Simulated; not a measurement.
# Ni2TbGe2, r2SCAN: a self-consistent calculation at fixed positions

Program: an electronic-structure code (development build), plane waves with its own PAW datasets. The cell is a known structure type with other elements put in, then strained and with its atoms displaced. It was generated, and needn't be a real material.

## Input

Lengths are in Å, energies in eV and positions fractional. Keys for the starting density, mixing and convergence are left out.

```yaml
crystal:
  lattice:
    - [0.023974, 3.842571, -0.019694]
    - [3.947813, 0.023974, 0.047671]
    - [1.928229, 1.957095, -4.551627]
  atoms:
    - { symbol: Ni, position: [0.768463, 0.279167, 0.47201] }
    - { symbol: Ni, position: [0.25872, 0.763651, 0.517722] }
    - { symbol: Tb, position: [0.010632, 0.005786, 0.001123] }
    - { symbol: Ge, position: [0.369278, 0.389965, 0.229655] }
    - { symbol: Ge, position: [0.623207, 0.618061, 0.757764] }
kpoints:
  mp_grid: { grid: [5, 5, 4], shift: [0.5, 0.5, 0.0] }
magnetization:
  spin_polarized: false
scf:
  occupations: { method: fermi_dirac }
  lower_state_search: standard
hamiltonian:
  pseudopotentials: { kind: paw }
  xc: r2scan
basis:
  ecutwfc: 500
```

## Result

- Free energy: -30249.7828 eV per cell, -6049.9566 eV per atom (its zero depends on the PAW datasets)
- Energy extrapolated to zero smearing: -30249.7132 eV per cell
- Valence electrons: 83
- k-points at the start of the run: 51
- Spin: not polarised

Electrons near each atom are the smooth valence density's integral over a sphere (radii in Å: Ni 1.38, Tb 1.40, Ge 1.40). The spheres may overlap, only waves up to 11 Å⁻¹ are summed, and the values aren't ionic charges.

| Atom | Electrons |
|---|---|
| Ni 1 | 18.26 |
| Ni 2 | 18.24 |
| Tb 3 | 16.94 |
| Ge 4 | 13.93 |
| Ge 5 | 13.92 |

Long-wave Fourier components of the smooth valence density, as its integral over the cell times exp(-iG·r), in electrons:

| h k l | d, Å | Re | Im |
|---|---|---|---|
| 0 0 1 | 4.564 | -14.4 | -1.04 |
| 0 1 0 | 3.656 | -4.40 | 0.12 |
| 0 1 1 | 3.590 | -5.06 | -0.50 |
| 1 0 1 | 3.555 | -0.06 | -2.19 |
| 1 0 0 | 3.528 | -0.89 | -1.30 |
| 1 1 1 | 2.770 | 3.51 | 4.44 |
| 1 -1 0 | 2.736 | 2.93 | -0.71 |
| 0 1 -1 | 2.439 | 24.2 | -1.71 |
| 1 0 2 | 2.398 | 12.7 | 0.34 |
| 0 1 2 | 2.381 | 25.5 | -0.30 |
| 1 1 0 | 2.379 | 33.5 | -6.19 |
| 1 0 -1 | 2.373 | 16.0 | -0.23 |
| 1 -1 1 | 2.373 | 35.6 | 1.81 |
| 1 1 2 | 2.358 | 34.2 | -4.55 |

This state isn't known to be the ground state.
